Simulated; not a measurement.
# B2I2O2, PBEsol: a self-consistent calculation at fixed positions

Program: an electronic-structure code (development build), plane waves with its own PAW datasets. The cell is a known structure type with other elements put in, at an estimated volume, with no exact symmetry. It was generated, and needn't be a real material.

## Input

Lengths are in Å, energies in eV and positions fractional. Keys for the starting density, mixing and convergence are left out.

```yaml
crystal:
  lattice:
    - [3.41427247, -0.00039815, -0.00053452]
    - [-0.00039815, 3.40337313, -0.0042811]
    - [-0.00127209, -0.01019462, 8.12381054]
  atoms:
    - { symbol: B, position: [0.744598, 0.725994, 0.38286], spin: 0.1667 }
    - { symbol: B, position: [0.279699, 0.253559, 0.618547], spin: 0.1667 }
    - { symbol: I, position: [0.246204, 0.264528, 0.17277], spin: 0.1667 }
    - { symbol: I, position: [0.779099, 0.741082, 0.830406], spin: 0.1667 }
    - { symbol: O, position: [0.736401, 0.250677, 0.514874], spin: 0.1667 }
    - { symbol: O, position: [0.227794, 0.775092, 0.487708], spin: 0.1667 }
kpoints:
  mp_grid: { grid: [5, 5, 3], shift: [0.5, 0.5, 0.5] }
magnetization:
  spin_polarized: true
scf:
  occupations: { method: fermi_dirac, width: 0.0767 }
hamiltonian:
  pseudopotentials: { kind: paw }
  xc: pbesol
basis:
  ecutwfc: 420
total_charge: -1.0
```

## Result

- Free energy: -16274.5463 eV per cell, -2712.4244 eV per atom (its zero depends on the PAW datasets)
- Energy extrapolated to zero smearing: -16274.5297 eV per cell
- Valence electrons: 53
- k-points at the start of the run: 38
- Spin: collinear, with every site's spin moment under 0.01 μB

Electrons near each atom are the smooth valence density's integral over a sphere (radii in Å: B 1.15, I 1.40, O 0.95). The spheres may overlap, only waves up to 11 Å⁻¹ are summed, and the values aren't ionic charges.

| Atom | Electrons |
|---|---|
| B 1 | 2.25 |
| B 2 | 2.29 |
| I 3 | 15.17 |
| I 4 | 15.17 |
| O 5 | 5.58 |
| O 6 | 5.56 |

Long-wave Fourier components of the smooth valence density, as its integral over the cell times exp(-iG·r), in electrons:

| h k l | d, Å | Re | Im |
|---|---|---|---|
| 0 0 1 | 8.124 | -0.42 | -0.04 |
| 0 0 2 | 4.062 | -3.58 | 0.11 |
| 1 0 0 | 3.414 | 2.24 | -0.13 |
| 0 1 0 | 3.403 | -1.18 | -0.05 |
| 1 0 -1 | 3.148 | 18.4 | -1.20 |
| 1 0 1 | 3.147 | -16.4 | 1.31 |
| 0 1 -1 | 3.142 | 14.7 | -0.12 |
| 0 1 1 | 3.136 | -17.2 | 0.63 |
| 0 0 3 | 2.708 | -25.0 | 0.73 |
| 1 0 -2 | 2.614 | 14.3 | -1.05 |
| 1 0 2 | 2.613 | -15.8 | 1.84 |
| 0 1 -2 | 2.612 | 19.1 | 0.01 |
| 0 1 2 | 2.606 | -16.4 | 0.52 |
| 1 -1 0 | 2.411 | 10.1 | -2.61 |

This state isn't known to be the ground state.
